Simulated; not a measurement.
# Pr4Sm2Au2, PBE: a self-consistent calculation at fixed positions

Program: an electronic-structure code (development build), plane waves with its own PAW datasets. The cell is a known structure type with other elements put in, then strained and with its atoms displaced. It was generated, and needn't be a real material.

## Input

Lengths are in Å, energies in eV and positions fractional. Keys for the starting density, mixing and convergence are left out.

```yaml
crystal:
  lattice:
    - [4.582241, -0.038634, -0.03611]
    - [-0.038634, 4.51188, 0.005172]
    - [-0.07653, 0.010962, 9.633448]
  atoms:
    - { symbol: Pr, position: [0.247643, 0.270725, 0.80601] }
    - { symbol: Pr, position: [0.750785, 0.734692, 0.198834] }
    - { symbol: Sm, position: [0.753269, 0.76307, 0.772385] }
    - { symbol: Sm, position: [0.254216, 0.245955, 0.241427] }
    - { symbol: Pr, position: [0.753629, 0.2564, 0.494085] }
    - { symbol: Pr, position: [0.259359, 0.743064, 0.505579] }
    - { symbol: Au, position: [0.771244, 0.254099, 0.000759] }
    - { symbol: Au, position: [0.259954, 0.759782, 0.002685] }
kpoints:
  mp_grid: { grid: [4, 4, 2], shift: [0.0, 0.0, 0.0] }
magnetization:
  spin_polarized: false
scf:
  occupations: { method: fermi_dirac }
  lower_state_search: "off"
hamiltonian:
  pseudopotentials: { kind: paw }
  xc: pbe
basis:
  ecutwfc: 420
```

## Result

- Free energy: -70517.4248 eV per cell, -8814.6781 eV per atom (its zero depends on the PAW datasets)
- Energy extrapolated to zero smearing: -70516.1707 eV per cell
- Valence electrons: 122
- k-points at the start of the run: 20
- Spin: not polarised

Electrons near each atom are the smooth valence density's integral over a sphere (radii in Å: Pr 1.40, Sm 1.40, Au 1.40). The spheres may overlap, only waves up to 11 Å⁻¹ are summed, and the values aren't ionic charges.

| Atom | Electrons |
|---|---|
| Pr 1 | 10.62 |
| Pr 2 | 10.61 |
| Sm 3 | 13.88 |
| Sm 4 | 13.89 |
| Pr 5 | 10.63 |
| Pr 6 | 10.63 |
| Au 7 | 17.98 |
| Au 8 | 17.97 |

Long-wave Fourier components of the smooth valence density, as its integral over the cell times exp(-iG·r), in electrons:

| h k l | d, Å | Re | Im |
|---|---|---|---|
| 0 0 1 | 9.633 | 23.1 | -0.67 |
| 0 0 2 | 4.816 | 11.3 | 1.89 |
| 1 0 0 | 4.581 | 0.86 | -0.10 |
| 0 1 0 | 4.511 | -0.91 | -0.03 |
| 1 0 -1 | 4.163 | 8.02 | 0.04 |
| 1 0 1 | 4.112 | -5.23 | 1.21 |
| 0 1 1 | 4.089 | -6.74 | 1.08 |
| 0 1 -1 | 4.082 | 8.21 | 0.35 |
| 1 0 -2 | 3.346 | -2.51 | -0.18 |
| 0 1 2 | 3.296 | 5.49 | 0.05 |
| 1 0 2 | 3.294 | 3.68 | 0.17 |
| 0 1 -2 | 3.289 | -5.37 | 0.06 |
| 1 -1 0 | 3.242 | -6.43 | 2.25 |
| 0 0 3 | 3.211 | -2.92 | 0.31 |

This state isn't known to be the ground state.
